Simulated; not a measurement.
# Br6Rb2Ta, PBE: a self-consistent calculation at fixed positions

Program: an electronic-structure code (development build), plane waves with its own PAW datasets. The cell is a known structure type with other elements put in, then strained and with its atoms displaced. It was generated, and needn't be a real material.

## Input

Lengths are in Å, energies in eV and positions fractional. Keys for the starting density, mixing and convergence are left out.

```yaml
crystal:
  lattice:
    - [-0.034775, 5.521191, 5.7362]
    - [5.56189, -0.030932, 5.732357]
    - [5.401073, 5.356531, 0.129886]
  atoms:
    - { symbol: Br, position: [0.734417, 0.261698, 0.254499] }
    - { symbol: Br, position: [0.267663, 0.711038, 0.226536] }
    - { symbol: Br, position: [0.237885, 0.72993, 0.724588] }
    - { symbol: Br, position: [0.764603, 0.220381, 0.746097] }
    - { symbol: Br, position: [0.283401, 0.252644, 0.700965] }
    - { symbol: Br, position: [0.722831, 0.775826, 0.201008] }
    - { symbol: Rb, position: [0.242557, 0.252055, 0.218649] }
    - { symbol: Rb, position: [0.726331, 0.794751, 0.728833] }
    - { symbol: Ta, position: [0.005579, 0.042816, 0.96162] }
kpoints:
  mp_grid: { grid: [3, 3, 3], shift: [0.0, 0.5, 0.5] }
magnetization:
  spin_polarized: false
scf:
  occupations: { method: fermi_dirac }
  lower_state_search: "off"
hamiltonian:
  pseudopotentials: { kind: paw }
  xc: pbe
basis:
  ecutwfc: 420
```

## Result

- Free energy: -33175.4007 eV per cell, -3686.1556 eV per atom (its zero depends on the PAW datasets)
- Energy extrapolated to zero smearing: -33175.2763 eV per cell
- Valence electrons: 73
- k-points at the start of the run: 14
- Spin: not polarised

Electrons near each atom are the smooth valence density's integral over a sphere (radii in Å: Br 1.40, Rb 1.40, Ta 1.40). The spheres may overlap, only waves up to 11 Å⁻¹ are summed, and the values aren't ionic charges.

| Atom | Electrons |
|---|---|
| Br 1 | 6.00 |
| Br 2 | 5.99 |
| Br 3 | 5.99 |
| Br 4 | 6.08 |
| Br 5 | 6.01 |
| Br 6 | 6.00 |
| Rb 7 | 7.42 |
| Rb 8 | 7.43 |
| Ta 9 | 10.61 |

Long-wave Fourier components of the smooth valence density, as the integral over the cell of the density times exp(-iG·r), in electrons:

| h k l | d, Å | Re | Im |
|---|---|---|---|
| 1 0 0 | 6.475 | 7.57 | -0.44 |
| 0 1 0 | 6.468 | 11.6 | -2.98 |
| 1 1 1 | 6.414 | 6.53 | -1.17 |
| 0 0 1 | 6.219 | 10.4 | 2.48 |
| 1 1 0 | 5.667 | 6.99 | 1.30 |
| 0 1 1 | 5.495 | 6.92 | 4.04 |
| 1 0 1 | 5.450 | 6.93 | 3.43 |
| 1 2 1 | 3.992 | 9.67 | -2.38 |
| 2 1 1 | 3.978 | 10.6 | 1.41 |
| 1 -1 0 | 3.942 | 10.1 | 7.30 |
| 1 0 -1 | 3.900 | 10.6 | -2.04 |
| 0 1 -1 | 3.881 | 9.70 | -5.52 |
| 1 1 2 | 3.802 | 9.72 | 4.07 |
| 2 2 1 | 3.429 | 9.29 | -2.65 |

This state isn't known to be the ground state.
